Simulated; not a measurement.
# TeP2Mn2, a composed functional: a self-consistent calculation at fixed positions

Program: an electronic-structure code (development build), plane waves with its own PAW datasets. The cell is a known structure type with other elements put in, then strained and with its atoms displaced. It was generated, and needn't be a real material.

## Input

Lengths are in Å, energies in eV and positions fractional. Keys for the starting density, mixing and convergence are left out.

```yaml
crystal:
  lattice:
    - [2.104503, 3.641831, -0.056192]
    - [-1.981651, 3.570902, -0.083957]
    - [0.04714, -0.137378, 6.976377]
  atoms:
    - { symbol: Te, position: [0.012256, 0.930658, 0.978002] }
    - { symbol: P, position: [0.278507, 0.418786, 0.266909] }
    - { symbol: P, position: [0.656099, 0.715995, 0.703783] }
    - { symbol: Mn, position: [0.42485, 0.298033, 0.612707] }
    - { symbol: Mn, position: [0.671486, 0.577831, 0.386604] }
kpoints:
  mp_grid: { grid: [3, 3, 2], shift: [0, 0, 0] }
magnetization:
  spin_polarized: false
scf:
  occupations: { method: fermi_dirac }
hamiltonian:
  pseudopotentials: { kind: paw }
  xc: { preset: r2scan0, exx: 0.173 }
basis:
  ecutwfc: 500
```

## Result

The hybrid ran on the mesh above. Its free energy and density were then corrected to a 5×5×3 mesh, by adding the change that an r2SCAN run showed between the two meshes.

- Free energy: -16311.6149 eV per cell, -3262.3230 eV per atom (its zero depends on the PAW datasets)
- Valence electrons: 56
- k-points at the start of the run: 10
- Spin: not polarised

Electrons near each atom are the smooth valence density's integral over a sphere (radii in Å: Te 1.40, P 1.39, Mn 1.40). The spheres may overlap, only waves up to 11 Å⁻¹ are summed, and the values aren't ionic charges.

| Atom | Electrons |
|---|---|
| Te 1 | 13.92 |
| P 2 | 4.56 |
| P 3 | 4.73 |
| Mn 4 | 14.55 |
| Mn 5 | 14.61 |

Long-wave Fourier components of the smooth valence density, as its integral over the cell times exp(-iG·r), in electrons:

| h k l | d, Å | Re | Im |
|---|---|---|---|
| 0 0 1 | 6.972 | -8.60 | 1.75 |
| 1 0 0 | 3.607 | -6.79 | 3.71 |
| 1 1 0 | 3.603 | 5.73 | 4.19 |
| 0 1 0 | 3.501 | -6.28 | 0.08 |
| 0 0 2 | 3.486 | 9.49 | 2.15 |
| 1 1 -1 | 3.253 | 22.2 | 4.42 |
| 1 0 -1 | 3.213 | 15.4 | -2.22 |
| 1 0 1 | 3.195 | 27.2 | -6.80 |
| 0 1 -1 | 3.169 | 12.0 | 0.81 |
| 1 1 1 | 3.150 | -0.32 | 2.99 |
| 0 1 1 | 3.090 | 25.0 | 14.0 |
| 1 1 -2 | 2.556 | -8.80 | -1.66 |
| 1 0 -2 | 2.515 | 17.4 | -5.93 |
| 0 1 -2 | 2.510 | 19.4 | 5.74 |

This state isn't known to be the ground state.
